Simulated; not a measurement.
# U2B6Re2, PBE: a self-consistent calculation at fixed positions

Program: an electronic-structure code (development build), plane waves with its own PAW datasets. The cell matches entry 1510951 of the Crystallography Open Database, at 1.026 times its volume per atom.

## Input

Lengths are in Å, energies in eV and positions fractional. Keys for the starting density, mixing and convergence are left out.

```yaml
crystal:
  lattice:
    - [5.126813, 0.0, 0.0]
    - [-2.563407, 4.439953, 0.0]
    - [0.0, 0.0, 5.138917]
  atoms:
    - { symbol: U, position: [0.3333, 0.6667, 0.25] }
    - { symbol: U, position: [0.6666, 0.3333, 0.75] }
    - { symbol: B, position: [0.774, 0.548, 0.25] }
    - { symbol: B, position: [0.226, 0.774, 0.75] }
    - { symbol: B, position: [0.452, 0.226, 0.25] }
    - { symbol: B, position: [0.226, 0.452, 0.75] }
    - { symbol: B, position: [0.774, 0.226, 0.25] }
    - { symbol: B, position: [0.548, 0.774, 0.75] }
    - { symbol: Re, position: [0.0, 0.0, 0.0] }
    - { symbol: Re, position: [0.0, 0.0, 0.5] }
kpoints:
  mp_grid: { grid: [4, 4, 4], shift: [0.0, 0.0, 0.5] }
magnetization:
  spin_polarized: false
scf:
  occupations: { method: fermi_dirac }
  lower_state_search: "off"
hamiltonian:
  pseudopotentials: { kind: paw }
  xc: pbe
basis:
  ecutwfc: 420
```

## Result

- Free energy: -50857.9977 eV per cell, -5085.7998 eV per atom (its zero depends on the PAW datasets)
- Energy extrapolated to zero smearing: -50857.8926 eV per cell
- Valence electrons: 76
- k-points at the start of the run: 14
- Spin: not polarised

Electrons near each atom are the smooth valence density's integral over a sphere (radii in Å: U 1.40, B 1.15, Re 1.40). The spheres may overlap, only waves up to 11 Å⁻¹ are summed, and the values aren't ionic charges.

| Atom | Electrons |
|---|---|
| U 1 | 10.99 |
| U 2 | 10.99 |
| B 3 | 3.39 |
| B 4 | 3.39 |
| B 5 | 3.39 |
| B 6 | 3.39 |
| B 7 | 3.39 |
| B 8 | 3.39 |
| Re 9 | 13.90 |
| Re 10 | 13.90 |

Long-wave Fourier components of the smooth valence density, as the integral over the cell of the density times exp(-iG·r), in electrons:

| h k l | d, Å | Re | Im |
|---|---|---|---|
| 0 1 0 | 4.440 | 10.7 | 0.00 |
| 1 0 0 | 4.440 | 10.7 | 0.00 |
| 1 -1 0 | 4.440 | 10.7 | 0.00 |
| 0 1 1 | 3.360 | 5.60 | 0.00 |
| 0 1 -1 | 3.360 | -5.60 | 0.00 |
| 1 0 1 | 3.360 | -5.59 | 0.00 |
| 1 0 -1 | 3.360 | 5.59 | 0.00 |
| 1 -1 1 | 3.360 | 5.59 | 0.00 |
| 1 -1 -1 | 3.360 | -5.59 | 0.00 |
| 0 0 2 | 2.570 | -0.85 | 0.00 |
| 1 1 0 | 2.563 | 21.6 | 0.00 |
| 1 -2 0 | 2.563 | 21.6 | 0.00 |
| 2 -1 0 | 2.563 | 21.6 | 0.00 |
| 0 1 2 | 2.224 | 14.7 | 0.00 |

This state isn't known to be the ground state.
